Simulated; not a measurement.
# DyO6ReBa2SiK2F6, PBE: a self-consistent calculation at fixed positions

Program: an electronic-structure code (development build), plane waves with its own PAW datasets. The cell is a stack of two films. It was generated, and needn't be a real material.

## Input

Lengths are in Å, energies in eV and positions fractional. Keys for the starting density, mixing and convergence are left out.

```yaml
crystal:
  lattice:
    - [5.983753, 0.002977, -0.03474]
    - [2.994454, 5.084688, -0.013856]
    - [-0.060531, 0.007069, 10.143573]
  atoms:
    - { symbol: Dy, position: [0.598606, 0.395817, 0.179056] }
    - { symbol: O, position: [0.472845, 0.686433, 0.051125] }
    - { symbol: O, position: [0.466437, 0.206518, 0.060822] }
    - { symbol: O, position: [0.766123, 0.022582, 0.301034] }
    - { symbol: O, position: [0.791628, 0.585356, 0.315739] }
    - { symbol: O, position: [0.985232, 0.200367, 0.072501] }
    - { symbol: O, position: [0.303845, 0.511606, 0.322324] }
    - { symbol: Re, position: [0.968816, 0.734536, 0.438896] }
    - { symbol: Ba, position: [0.292394, 0.052069, 0.295375] }
    - { symbol: Ba, position: [0.874474, 0.732639, 0.077573] }
    - { symbol: Si, position: [0.117636, 0.398172, 0.738959] }
    - { symbol: K, position: [0.405242, 0.796524, 0.827584] }
    - { symbol: K, position: [0.737944, 0.146407, 0.614781] }
    - { symbol: F, position: [0.355297, 0.316466, 0.826229] }
    - { symbol: F, position: [0.259271, 0.543925, 0.634099] }
    - { symbol: F, position: [0.808691, 0.567201, 0.632715] }
    - { symbol: F, position: [0.985387, 0.284068, 0.811325] }
    - { symbol: F, position: [0.004781, 0.654404, 0.818887] }
    - { symbol: F, position: [0.240332, 0.136132, 0.644855] }
kpoints:
  mp_grid: { grid: [4, 4, 2], shift: [0.5, 0.0, 0.5] }
magnetization:
  spin_polarized: false
scf:
  occupations: { method: fermi_dirac }
  lower_state_search: "off"
hamiltonian:
  pseudopotentials: { kind: paw }
  xc: pbe
basis:
  ecutwfc: 420
```

## Result

- Free energy: -45342.2430 eV per cell, -2386.4338 eV per atom (its zero depends on the PAW datasets)
- Energy extrapolated to zero smearing: -45341.7860 eV per cell
- Valence electrons: 155
- k-points at the start of the run: 16
- Spin: not polarised

Electrons near each atom are the smooth valence density's integral over a sphere (radii in Å: Dy 1.40, O 0.95, Re 1.40, Ba 1.40, Si 1.40, K 1.40, F 0.96). The spheres may overlap, only waves up to 11 Å⁻¹ are summed, and the values aren't ionic charges.

| Atom | Electrons |
|---|---|
| Dy 1 | 18.50 |
| O 2 | 5.64 |
| O 3 | 5.54 |
| O 4 | 5.59 |
| O 5 | 5.56 |
| O 6 | 5.45 |
| O 7 | 5.58 |
| Re 8 | 13.41 |
| Ba 9 | 7.37 |
| Ba 10 | 7.42 |
| Si 11 | 10.36 |
| K 12 | 7.91 |
| K 13 | 7.90 |
| F 14 | 6.92 |
| F 15 | 6.75 |
| F 16 | 6.71 |
| F 17 | 6.94 |
| F 18 | 6.92 |
| F 19 | 6.84 |

Long-wave Fourier components of the smooth valence density, as its integral over the cell times exp(-iG·r), in electrons:

| h k l | d, Å | Re | Im |
|---|---|---|---|
| 0 0 1 | 10.143 | 2.98 | -7.44 |
| 1 1 0 | 5.159 | -2.87 | 12.0 |
| 1 0 0 | 5.154 | 2.40 | 4.19 |
| 0 1 0 | 5.083 | -23.6 | -4.72 |
| 0 0 2 | 5.072 | -24.1 | -12.2 |
| 1 1 -1 | 4.616 | 1.25 | 3.18 |
| 1 0 -1 | 4.615 | -37.5 | -14.8 |
| 1 1 1 | 4.581 | 14.3 | -30.8 |
| 1 0 1 | 4.575 | 2.87 | 13.7 |
| 0 1 1 | 4.547 | -1.27 | -9.75 |
| 0 1 -1 | 4.542 | -4.64 | -10.6 |
| 1 0 -2 | 3.635 | -4.88 | -10.4 |
| 1 1 -2 | 3.634 | 4.47 | 20.9 |
| 1 1 2 | 3.600 | -9.00 | -8.66 |

This state isn't known to be the ground state.
